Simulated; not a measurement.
# Al2O4H2, a composed functional: a self-consistent calculation at fixed positions

Program: an electronic-structure code (development build), plane waves with its own PAW datasets. The cell comes from a database entry, at a slightly scaled volume.

## Input

Lengths are in Å, energies in eV and positions fractional. Keys for the starting density, mixing and convergence are left out.

```yaml
crystal:
  lattice:
    - [4.724585, 0.0, 0.0]
    - [0.0, 4.232658, 0.0]
    - [0.0, 0.0, 2.83858]
  atoms:
    - { symbol: Al, position: [0.0, 0.27452, 0.0] }
    - { symbol: Al, position: [0.5, 0.72548, 0.5] }
    - { symbol: O, position: [0.342, 0.4985, 0.0] }
    - { symbol: O, position: [0.842, 0.5015, 0.5] }
    - { symbol: O, position: [0.64559, 0.99916, 0.0] }
    - { symbol: O, position: [0.14559, 0.00084, 0.5] }
    - { symbol: H, position: [0.527874, 0.18762, 0.0] }
    - { symbol: H, position: [0.027874, 0.81238, 0.5] }
kpoints:
  mp_grid: { grid: [4, 4, 6], shift: [0.0, 0.0, 0.5] }
magnetization:
  spin_polarized: false
scf:
  occupations: { method: fermi_dirac }
  lower_state_search: "off"
hamiltonian:
  pseudopotentials: { kind: paw }
  xc: { exchange: { rpbe: 0.6, b88: 0.4 }, correlation: vwn5 }
basis:
  ecutwfc: 420
```

## Result

- Free energy: -3455.4280 eV per cell, -431.9285 eV per atom (its zero depends on the PAW datasets)
- Energy extrapolated to zero smearing: -3455.4280 eV per cell
- Valence electrons: 32
- k-points at the start of the run: 27
- Spin: not polarised

Electrons near each atom are the smooth valence density's integral over a sphere (radii in Å: Al 1.40, O 0.95, H 0.66). The spheres may overlap, only waves up to 11 Å⁻¹ are summed, and the values aren't ionic charges.

| Atom | Electrons |
|---|---|
| Al 1 | 3.68 |
| Al 2 | 3.68 |
| O 3 | 5.95 |
| O 4 | 5.95 |
| O 5 | 6.05 |
| O 6 | 6.05 |
| H 7 | 1.09 |
| H 8 | 1.09 |

Long-wave Fourier components of the smooth valence density, as its integral over the cell times exp(-iG·r), in electrons:

| h k l | d, Å | Re | Im |
|---|---|---|---|
| 1 1 0 | 3.153 | 0.09 | -0.07 |
| 1 -1 0 | 3.153 | -0.09 | 0.07 |
| 1 0 1 | 2.433 | -9.67 | -0.30 |
| 1 0 -1 | 2.433 | -9.67 | -0.30 |
| 2 0 0 | 2.362 | -4.04 | -0.64 |
| 0 1 1 | 2.357 | 0.00 | -0.95 |
| 0 1 -1 | 2.357 | 0.00 | -0.95 |
| 0 2 0 | 2.116 | 13.1 | 0.00 |
| 1 1 1 | 2.110 | -0.71 | 11.0 |
| 1 1 -1 | 2.110 | -0.71 | 11.0 |
| 1 -1 1 | 2.110 | -0.71 | 11.0 |
| 1 -1 -1 | 2.110 | -0.71 | 11.0 |
| 2 1 0 | 2.063 | 1.22 | -12.4 |
| 2 -1 0 | 2.063 | 1.22 | -12.4 |

This state isn't known to be the ground state.
